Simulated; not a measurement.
# MnScF6, r2SCAN +U: a self-consistent calculation at fixed positions

Program: an electronic-structure code (development build), plane waves with its own PAW datasets. The cell is a known structure type with other elements put in, then strained and with its atoms displaced. It was generated, and needn't be a real material.

## Input

Lengths are in Å, energies in eV and positions fractional. Keys for the starting density, mixing and convergence are left out.

```yaml
crystal:
  lattice:
    - [5.520518, 0.088253, 0.125168]
    - [-2.68383, 4.762339, -0.03306]
    - [0.060609, -3.173921, 4.82163]
  atoms:
    - { symbol: Mn, position: [0.497281, 0.002258, 0.502286] }
    - { symbol: Sc, position: [0.983715, 0.990643, 0.000935] }
    - { symbol: F, position: [0.34601, 0.485988, 0.246686] }
    - { symbol: F, position: [0.767167, 0.104737, 0.245128] }
    - { symbol: F, position: [0.131133, 0.889291, 0.233721] }
    - { symbol: F, position: [0.652492, 0.515777, 0.755771] }
    - { symbol: F, position: [0.237066, 0.891464, 0.751466] }
    - { symbol: F, position: [0.854393, 0.098238, 0.760372] }
kpoints:
  mp_grid: { grid: [4, 5, 4], shift: [0.0, 0.0, 0.5] }
magnetization:
  spin_polarized: true
scf:
  occupations: { method: fermi_dirac }
hamiltonian:
  pseudopotentials: { kind: paw }
  xc: r2scan
  hubbard:
    projectors: all-electron-ortho-atomic
    sites: [{ species: Mn, l: d, u_eff: 5.16 }]
basis:
  ecutwfc: 500
```

## Result

- Free energy: -10910.5285 eV per cell, -1363.8161 eV per atom (its zero depends on the PAW datasets)
- Energy extrapolated to zero smearing: -10910.5093 eV per cell
- Valence electrons: 68
- k-points at the start of the run: 40
- Spin: collinear
- Total spin moment of the cell: about 4.0 μB

Electrons near each atom are the smooth valence density's integral over a sphere (radii in Å: Mn 1.40, Sc 1.40, F 0.96). The spheres may overlap, only waves up to 11 Å⁻¹ are summed, and the values aren't ionic charges. The spin moments are the program's own, from other spheres that don't overlap.

| Atom | Electrons | Spin moment, μB |
|---|---|---|
| Mn 1 | 13.63 | 3.93 |
| Sc 2 | 10.15 | 0.00 |
| F 3 | 6.66 | -0.16 |
| F 4 | 6.75 | -0.04 |
| F 5 | 6.73 | -0.02 |
| F 6 | 6.70 | -0.10 |
| F 7 | 6.71 | -0.07 |
| F 8 | 6.73 | -0.02 |

Eigenvalues of the Hubbard occupation matrices (spin up; spin down):

- Mn 1 3d: 0.59 0.99 0.99 0.99 0.99; 0.02 0.02 0.02 0.07 0.09

Long-wave Fourier components of the smooth valence density, as its integral over the cell times exp(-iG·r), in electrons:

| h k l | d, Å | Re | Im |
|---|---|---|---|
| 0 0 1 | 4.837 | -2.31 | 0.16 |
| 1 0 0 | 4.663 | -1.83 | 0.94 |
| 0 1 -1 | 4.546 | -2.02 | 0.37 |
| 1 -1 0 | 4.444 | -2.17 | 0.24 |
| 0 1 0 | 4.027 | 26.2 | 0.86 |
| 1 -1 1 | 4.018 | 26.5 | 0.04 |
| 1 0 -1 | 3.949 | 26.4 | 1.87 |
| 1 0 1 | 2.971 | 10.2 | 0.12 |
| 0 1 -2 | 2.880 | 8.78 | 0.75 |
| 1 -1 -1 | 2.831 | 9.35 | 0.79 |
| 1 1 -1 | 2.808 | 2.09 | 1.40 |
| 2 -1 0 | 2.757 | 1.03 | 1.33 |
| 1 -2 1 | 2.732 | 1.94 | 0.15 |
| 1 -1 2 | 2.510 | -6.02 | 0.08 |

This state isn't known to be the ground state.
